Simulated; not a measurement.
# K3BF5, r2SCAN: a self-consistent calculation at fixed positions

Program: an electronic-structure code (development build), plane waves with its own PAW datasets. The cell is a crystal's, with a point defect. It was generated, and needn't be a real material.

## Input

Lengths are in Å, energies in eV and positions fractional. Keys for the starting density, mixing and convergence are left out.

```yaml
crystal:
  lattice:
    - [-0.024985, 4.150704, 4.176338]
    - [4.124529, -0.102894, 4.254247]
    - [4.120675, 4.224758, -0.099039]
  atoms:
    - { symbol: K, position: [0.248123, 0.256007, 0.235539] }
    - { symbol: K, position: [0.755234, 0.754854, 0.752333] }
    - { symbol: K, position: [0.99198, 0.997333, 0.992331] }
    - { symbol: B, position: [0.503651, 0.487135, 0.510152] }
    - { symbol: F, position: [0.724331, 0.304199, 0.272209] }
    - { symbol: F, position: [0.30521, 0.70136, 0.284534] }
    - { symbol: F, position: [0.704113, 0.290272, 0.712386] }
    - { symbol: F, position: [0.27584, 0.303512, 0.720178] }
    - { symbol: F, position: [0.71007, 0.703964, 0.285157] }
kpoints:
  mp_grid: { grid: [4, 4, 4], shift: [0.0, 0.5, 0.0] }
magnetization:
  spin_polarized: false
scf:
  occupations: { method: cold, width: 0.0143 }
  lower_state_search: "off"
hamiltonian:
  pseudopotentials: { kind: paw }
  xc: r2scan
basis:
  ecutwfc: 500
```

## Result

- Free energy: -8838.8478 eV per cell, -982.0942 eV per atom (its zero depends on the PAW datasets)
- Energy extrapolated to zero smearing: -8838.8477 eV per cell
- Valence electrons: 65
- k-points at the start of the run: 32
- Spin: not polarised

Electrons near each atom are the smooth valence density's integral over a sphere (radii in Å: K 1.40, B 1.15, F 0.96). The spheres may overlap, only waves up to 11 Å⁻¹ are summed, and the values aren't ionic charges.

| Atom | Electrons |
|---|---|
| K 1 | 7.81 |
| K 2 | 7.80 |
| K 3 | 7.93 |
| B 4 | 2.60 |
| F 5 | 6.73 |
| F 6 | 6.71 |
| F 7 | 6.73 |
| F 8 | 6.71 |
| F 9 | 6.72 |

Long-wave Fourier components of the smooth valence density, as its integral over the cell times exp(-iG·r), in electrons:

| h k l | d, Å | Re | Im |
|---|---|---|---|
| 0 1 0 | 4.932 | -4.83 | -6.01 |
| 0 0 1 | 4.926 | -0.74 | -5.95 |
| 1 0 0 | 4.816 | -2.47 | 6.68 |
| 1 1 1 | 4.777 | -5.48 | -5.30 |
| 1 1 0 | 4.262 | 3.15 | -0.30 |
| 1 0 1 | 4.236 | 3.44 | 0.84 |
| 0 1 1 | 4.135 | 14.7 | 3.05 |
| 0 1 -1 | 3.069 | 2.44 | -1.99 |
| 1 0 -1 | 2.976 | 11.5 | -2.96 |
| 1 -1 0 | 2.970 | 12.9 | -0.93 |
| 1 2 1 | 2.960 | 13.5 | 4.07 |
| 1 1 2 | 2.949 | 12.0 | 3.03 |
| 2 1 1 | 2.944 | 2.56 | -0.49 |
| 1 1 -1 | 2.593 | 8.31 | 5.24 |

This state isn't known to be the ground state.
